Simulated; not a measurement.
# Li4Ga4S8, PBE: a self-consistent calculation at fixed positions

Program: an electronic-structure code (development build), plane waves with its own PAW datasets. The cell is strained, with displaced atoms. It was generated, and needn't be a real material.

## Input

Lengths are in Å, energies in eV and positions fractional. Keys for the starting density, mixing and convergence are left out.

```yaml
crystal:
  lattice:
    - [6.385972, 0.091783, -0.102165]
    - [0.110832, 7.728428, -0.08913]
    - [-0.097761, -0.070629, 6.115362]
  atoms:
    - { symbol: Li, position: [0.422324, 0.156262, 0.135503] }
    - { symbol: Li, position: [0.598313, 0.856025, 0.64204] }
    - { symbol: Li, position: [0.080535, 0.67814, 0.628971] }
    - { symbol: Li, position: [0.882024, 0.35354, 0.144168] }
    - { symbol: Ga, position: [0.056905, 0.129514, 0.620955] }
    - { symbol: Ga, position: [0.913788, 0.824445, 0.138378] }
    - { symbol: Ga, position: [0.432649, 0.622671, 0.118406] }
    - { symbol: Ga, position: [0.574918, 0.369642, 0.593912] }
    - { symbol: S, position: [0.105304, 0.610301, 0.969018] }
    - { symbol: S, position: [0.874488, 0.386285, 0.543371] }
    - { symbol: S, position: [0.389318, 0.126575, 0.494631] }
    - { symbol: S, position: [0.600356, 0.904235, 0.99713] }
    - { symbol: S, position: [0.033832, 0.127743, 0.002515] }
    - { symbol: S, position: [0.92526, 0.897198, 0.456489] }
    - { symbol: S, position: [0.466615, 0.645142, 0.516372] }
    - { symbol: S, position: [0.550183, 0.414458, 0.000335] }
kpoints:
  mp_grid: { grid: [3, 3, 3], shift: [0.5, 0.0, 0.0] }
magnetization:
  spin_polarized: false
scf:
  occupations: { method: gaussian, width: 0.0176 }
  lower_state_search: "off"
hamiltonian:
  pseudopotentials: { kind: paw }
  xc: pbe
basis:
  ecutwfc: 420
```

## Result

- Free energy: -23178.7175 eV per cell, -1448.6698 eV per atom (its zero depends on the PAW datasets)
- Energy extrapolated to zero smearing: -23178.7175 eV per cell
- Valence electrons: 112
- k-points at the start of the run: 14
- Spin: not polarised

Electrons near each atom are the smooth valence density's integral over a sphere (radii in Å: Li 1.40, Ga 1.40, S 1.32). The spheres may overlap, only waves up to 11 Å⁻¹ are summed, and the values aren't ionic charges.

| Atom | Electrons |
|---|---|
| Li 1 | 3.04 |
| Li 2 | 3.50 |
| Li 3 | 3.12 |
| Li 4 | 3.11 |
| Ga 5 | 12.31 |
| Ga 6 | 12.54 |
| Ga 7 | 12.66 |
| Ga 8 | 12.61 |
| S 9 | 5.44 |
| S 10 | 5.67 |
| S 11 | 5.40 |
| S 12 | 5.40 |
| S 13 | 5.35 |
| S 14 | 5.72 |
| S 15 | 5.45 |
| S 16 | 5.77 |

Long-wave Fourier components of the smooth valence density, as the integral over the cell of the density times exp(-iG·r), in electrons:

| h k l | d, Å | Re | Im |
|---|---|---|---|
| 0 1 0 | 7.725 | -2.63 | 1.72 |
| 1 0 0 | 6.382 | -1.10 | 5.16 |
| 0 0 1 | 6.112 | -1.64 | -1.05 |
| 1 1 0 | 4.989 | 22.1 | -0.04 |
| 1 -1 0 | 4.853 | 23.8 | -0.52 |
| 0 1 -1 | 4.846 | -20.0 | 18.7 |
| 0 1 1 | 4.742 | 13.9 | 19.0 |
| 1 0 -1 | 4.485 | -1.61 | -3.03 |
| 1 0 1 | 4.346 | 1.19 | -0.20 |
| 1 1 -1 | 3.941 | -12.9 | 8.38 |
| 0 2 0 | 3.862 | -6.00 | -2.10 |
| 1 -1 -1 | 3.819 | -3.32 | 13.9 |
| 1 1 1 | 3.793 | 5.79 | 11.2 |
| 1 -1 1 | 3.783 | 0.58 | 7.12 |

This state isn't known to be the ground state.
